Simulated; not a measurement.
# Ho4F12, r2SCAN: a self-consistent calculation at fixed positions

Program: an electronic-structure code (development build), plane waves with its own PAW datasets. The cell is strained, with displaced atoms. It was generated, and needn't be a real material.

## Input

Lengths are in Å, energies in eV and positions fractional. Keys for the starting density, mixing and convergence are left out.

```yaml
crystal:
  lattice:
    - [6.442813, -0.004956, -0.004505]
    - [-0.00532, 6.93758, -0.040228]
    - [-0.003081, -0.025623, 4.480749]
  atoms:
    - { symbol: Ho, position: [0.386548, 0.225793, 0.016724] }
    - { symbol: Ho, position: [0.12279, 0.726602, 0.528311] }
    - { symbol: Ho, position: [0.854234, 0.24906, 0.415872] }
    - { symbol: Ho, position: [0.642319, 0.756424, 0.928353] }
    - { symbol: F, position: [0.523535, 0.251685, 0.594664] }
    - { symbol: F, position: [0.944577, 0.767566, 0.063735] }
    - { symbol: F, position: [0.004025, 0.22587, 0.869301] }
    - { symbol: F, position: [0.471481, 0.75362, 0.376458] }
    - { symbol: F, position: [0.177185, 0.063927, 0.35377] }
    - { symbol: F, position: [0.319798, 0.922683, 0.837668] }
    - { symbol: F, position: [0.676736, 0.425518, 0.071151] }
    - { symbol: F, position: [0.866282, 0.544441, 0.62924] }
    - { symbol: F, position: [0.822984, 0.93322, 0.662995] }
    - { symbol: F, position: [0.631128, 0.049969, 0.112499] }
    - { symbol: F, position: [0.337865, 0.566949, 0.859919] }
    - { symbol: F, position: [0.164499, 0.432762, 0.360817] }
kpoints:
  mp_grid: { grid: [3, 3, 4], shift: [0.5, 0.0, 0.0] }
magnetization:
  spin_polarized: false
scf:
  occupations: { method: fermi_dirac }
hamiltonian:
  pseudopotentials: { kind: paw }
  xc: r2scan
basis:
  ecutwfc: 500
```

## Result

- Free energy: -55058.7831 eV per cell, -3441.1739 eV per atom (its zero depends on the PAW datasets)
- Energy extrapolated to zero smearing: -55058.0462 eV per cell
- Valence electrons: 168
- k-points at the start of the run: 19
- Spin: not polarised

Electrons near each atom are the smooth valence density's integral over a sphere (radii in Å: Ho 1.40, F 0.96). The spheres may overlap, only waves up to 11 Å⁻¹ are summed, and the values aren't ionic charges.

| Atom | Electrons |
|---|---|
| Ho 1 | 18.86 |
| Ho 2 | 18.75 |
| Ho 3 | 18.70 |
| Ho 4 | 18.95 |
| F 5 | 6.78 |
| F 6 | 6.79 |
| F 7 | 6.73 |
| F 8 | 6.74 |
| F 9 | 6.74 |
| F 10 | 6.77 |
| F 11 | 6.77 |
| F 12 | 6.80 |
| F 13 | 6.79 |
| F 14 | 6.84 |
| F 15 | 6.75 |
| F 16 | 6.77 |

Long-wave Fourier components of the smooth valence density, as its integral over the cell times exp(-iG·r), in electrons:

| h k l | d, Å | Re | Im |
|---|---|---|---|
| 0 1 0 | 6.937 | 2.74 | 0.02 |
| 1 0 0 | 6.443 | -1.32 | 4.24 |
| 1 -1 0 | 4.724 | -6.84 | -2.77 |
| 1 1 0 | 4.717 | -3.77 | 3.56 |
| 0 0 1 | 4.481 | 3.52 | 4.95 |
| 0 1 -1 | 3.784 | 24.3 | -0.13 |
| 0 1 1 | 3.744 | -11.8 | -1.94 |
| 1 0 -1 | 3.681 | -35.6 | 8.13 |
| 1 0 1 | 3.676 | -37.5 | 2.79 |
| 0 2 0 | 3.469 | -47.8 | -4.47 |
| 1 1 -1 | 3.263 | -26.3 | 2.25 |
| 1 -1 1 | 3.262 | 35.1 | 2.80 |
| 1 -1 -1 | 3.240 | 32.1 | -10.3 |
| 1 1 1 | 3.234 | -32.2 | -4.91 |

This state isn't known to be the ground state.
